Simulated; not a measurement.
# Pu2N2, PBE: a self-consistent calculation at fixed positions

Program: an electronic-structure code (development build), plane waves with its own PAW datasets. The cell is a known structure type with other elements put in, at an estimated volume. It was generated, and needn't be a real material.

## Input

Lengths are in Å, energies in eV and positions fractional. Keys for the starting density, mixing and convergence are left out.

```yaml
crystal:
  lattice:
    - [5.09097255, 2.54548627, 2.54548627]
    - [2.54548627, 5.09097255, 2.54548627]
    - [2.54548627, 2.54548627, 5.09097255]
  atoms:
    - { symbol: Pu, position: [0.0, 0.0, 0.0], spin: 5.0 }
    - { symbol: Pu, position: [0.5, 0.5, 0.5], spin: 5.0 }
    - { symbol: "N", position: [0.25, 0.25, 0.25] }
    - { symbol: "N", position: [0.75, 0.75, 0.75] }
kpoints:
  mp_grid: { grid: [6, 6, 6], shift: [0.0, 0.0, 0.0] }
magnetization:
  spin_polarized: true
scf:
  occupations: { method: fermi_dirac, width: 0.0847 }
hamiltonian:
  pseudopotentials: { kind: paw }
  xc: pbe
basis:
  ecutwfc: 420
```

## Result

- Free energy: -30916.5191 eV per cell, -7729.1298 eV per atom (its zero depends on the PAW datasets)
- Energy extrapolated to zero smearing: -30916.3915 eV per cell
- Valence electrons: 42
- k-points at the start of the run: 32
- Spin: collinear
- Total spin moment of the cell: about 9.9 μB

Electrons near each atom are the smooth valence density's integral over a sphere (radii in Å: Pu 1.40, N 1.02). The spheres may overlap, only waves up to 11 Å⁻¹ are summed, and the values aren't ionic charges. The spin moments are the program's own, from other spheres that don't overlap.

| Atom | Electrons | Spin moment, μB |
|---|---|---|
| Pu 1 | 13.27 | 4.42 |
| Pu 2 | 13.27 | 4.42 |
| N 3 | 4.76 | -0.27 |
| N 4 | 4.76 | -0.27 |

Long-wave Fourier components of the smooth valence density, as the integral over the cell of the density times exp(-iG·r), in electrons:

| h k l | d, Å | Re | Im |
|---|---|---|---|
| 0 1 1 | 2.939 | 7.68 | 0.00 |
| 1 0 1 | 2.939 | 7.68 | 0.00 |
| 1 1 0 | 2.939 | 7.68 | 0.00 |
| 2 2 2 | 2.939 | 7.68 | 0.00 |
| 1 2 1 | 2.546 | 17.6 | 0.00 |
| 2 1 1 | 2.546 | 17.6 | 0.00 |
| 1 1 2 | 2.546 | 17.6 | 0.00 |
| 0 1 -1 | 1.800 | 8.28 | 0.00 |
| 1 0 -1 | 1.800 | 8.28 | 0.00 |
| 1 -1 0 | 1.800 | 8.28 | 0.00 |
| 2 3 3 | 1.800 | 8.28 | 0.00 |
| 3 2 3 | 1.800 | 8.28 | 0.00 |
| 3 3 2 | 1.800 | 8.28 | 0.00 |
| 0 0 2 | 1.535 | 0.52 | 0.00 |

This state isn't known to be the ground state. An open f shell has many self-consistent states, and a run often ends in a higher one.
